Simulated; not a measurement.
# S4Rb4B2, PBE: a self-consistent calculation at fixed positions

Program: an electronic-structure code (development build), plane waves with its own PAW datasets. The cell is a known structure type with other elements put in, at an estimated volume. It was generated, and needn't be a real material.

## Input

Lengths are in Å, energies in eV and positions fractional. Keys for the starting density, mixing and convergence are left out.

```yaml
crystal:
  lattice:
    - [0.0, 0.0, 6.113949]
    - [6.91425, 0.0, 0.0]
    - [3.457125, 6.381039, -3.056974]
  atoms:
    - { symbol: S, position: [0.8996, 0.2877, 0.7992] }
    - { symbol: S, position: [0.1004, 0.7123, 0.2008] }
    - { symbol: S, position: [0.6004, 0.0869, 0.2008] }
    - { symbol: S, position: [0.3996, 0.9131, 0.7992] }
    - { symbol: Rb, position: [0.14885, 0.19605, 0.2977] }
    - { symbol: Rb, position: [0.85115, 0.80395, 0.7023] }
    - { symbol: Rb, position: [0.35115, 0.49375, 0.7023] }
    - { symbol: Rb, position: [0.64885, 0.50625, 0.2977] }
    - { symbol: B, position: [0.25, 0.0, 0.0] }
    - { symbol: B, position: [0.75, 0.0, 0.0] }
kpoints:
  mp_grid: { grid: [3, 3, 3], shift: [0.0, 0.0, 0.5] }
magnetization:
  spin_polarized: false
scf:
  occupations: { method: fermi_dirac }
  lower_state_search: "off"
hamiltonian:
  pseudopotentials: { kind: paw }
  xc: pbe
basis:
  ecutwfc: 420
```

## Result

- Free energy: -16991.7524 eV per cell, -1699.1752 eV per atom (its zero depends on the PAW datasets)
- Energy extrapolated to zero smearing: -16991.6984 eV per cell
- Valence electrons: 66
- k-points at the start of the run: 8
- Spin: not polarised

Electrons near each atom are the smooth valence density's integral over a sphere (radii in Å: S 1.32, Rb 1.40, B 1.15). The spheres may overlap, only waves up to 11 Å⁻¹ are summed, and the values aren't ionic charges.

| Atom | Electrons |
|---|---|
| S 1 | 5.21 |
| S 2 | 5.21 |
| S 3 | 5.21 |
| S 4 | 5.21 |
| Rb 5 | 7.48 |
| Rb 6 | 7.48 |
| Rb 7 | 7.48 |
| Rb 8 | 7.48 |
| B 9 | 2.16 |
| B 10 | 2.16 |

Long-wave Fourier components of the smooth valence density, as its integral over the cell times exp(-iG·r), in electrons:

| h k l | d, Å | Re | Im |
|---|---|---|---|
| 0 0 1 | 6.381 | 2.61 | 0.00 |
| 0 1 0 | 6.079 | 1.53 | 0.00 |
| 0 1 1 | 6.079 | 1.53 | 0.00 |
| 1 1 1 | 3.721 | -3.89 | 0.00 |
| 1 -1 0 | 3.721 | 3.89 | 0.00 |
| 1 -1 -2 | 3.721 | -3.89 | 0.00 |
| 1 1 -1 | 3.721 | 3.89 | 0.00 |
| 0 1 2 | 3.623 | 12.1 | 0.00 |
| 0 1 -1 | 3.623 | 12.1 | 0.00 |
| 0 2 1 | 3.457 | -13.7 | 0.00 |
| 0 0 2 | 3.191 | -21.9 | 0.00 |
| 2 0 -1 | 3.057 | 25.6 | 0.00 |
| 0 2 0 | 3.040 | 1.84 | 0.00 |
| 0 2 2 | 3.040 | 1.84 | 0.00 |

This state isn't known to be the ground state.
